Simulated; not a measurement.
# BOH, r2SCAN: a self-consistent calculation at fixed positions

Program: an electronic-structure code (development build), plane waves with its own PAW datasets. The system is an isolated atom, molecule or cluster in a periodic box.

## Input

Lengths are in Å, energies in eV and positions fractional. Keys for the starting density, mixing and convergence are left out.

```yaml
crystal:
  lattice:
    - [9.09022, 0.0, 0.0]
    - [0.0, 8.401716, 0.0]
    - [0.0, 0.0, 9.544174]
  atoms:
    - { symbol: B, position: [0.445677969, 0.465168371, 0.406369428], spin: 2.0 }
    - { symbol: O, position: [0.554322031, 0.534831629, 0.503648678] }
    - { symbol: H, position: [0.50809697, 0.518622771, 0.593630572] }
kpoints:
  mp_grid: { grid: [1, 1, 1], shift: [0.0, 0.0, 0.0] }
magnetization:
  spin_polarized: true
scf:
  occupations: { method: fermi_dirac }
hamiltonian:
  pseudopotentials: { kind: paw }
  xc: r2scan
basis:
  ecutwfc: 500
```

## Result

- Free energy: -738.0937 eV per cell, -246.0312 eV per atom (its zero depends on the PAW datasets)
- Energy extrapolated to zero smearing: -738.0937 eV per cell
- Valence electrons: 10
- k-points at the start of the run: 1
- Spin: collinear, with every site's spin moment under 0.01 μB

Electrons near each atom are the smooth valence density's integral over a sphere (radii in Å: B 1.15, O 0.95, H 0.66). The spheres may overlap, only waves up to 11 Å⁻¹ are summed, and the values aren't ionic charges.

| Atom | Electrons |
|---|---|
| B 1 | 2.67 |
| O 2 | 5.89 |
| H 3 | 1.04 |

Long-wave Fourier components of the smooth valence density, as its integral over the cell times exp(-iG·r), in electrons:

| h k l | d, Å | Re | Im |
|---|---|---|---|
| 0 0 1 | 9.544 | -8.87 | -1.05 |
| 1 0 0 | 9.090 | -8.84 | 1.09 |
| 0 1 0 | 8.402 | -9.08 | 0.76 |
| 1 0 1 | 6.582 | 7.24 | -0.49 |
| 1 0 -1 | 6.582 | 8.54 | -2.11 |
| 0 1 1 | 6.306 | 7.67 | -0.02 |
| 0 1 -1 | 6.306 | 8.53 | -1.74 |
| 1 1 0 | 6.170 | 7.39 | -1.83 |
| 1 -1 0 | 6.170 | 8.72 | -0.34 |
| 1 1 1 | 5.181 | -5.72 | 1.58 |
| 1 1 -1 | 5.181 | -7.57 | 2.63 |
| 1 -1 1 | 5.181 | -7.61 | -0.36 |
| 1 -1 -1 | 5.181 | -8.00 | 1.20 |
| 0 0 2 | 4.772 | 6.45 | 1.08 |

This state isn't known to be the ground state.
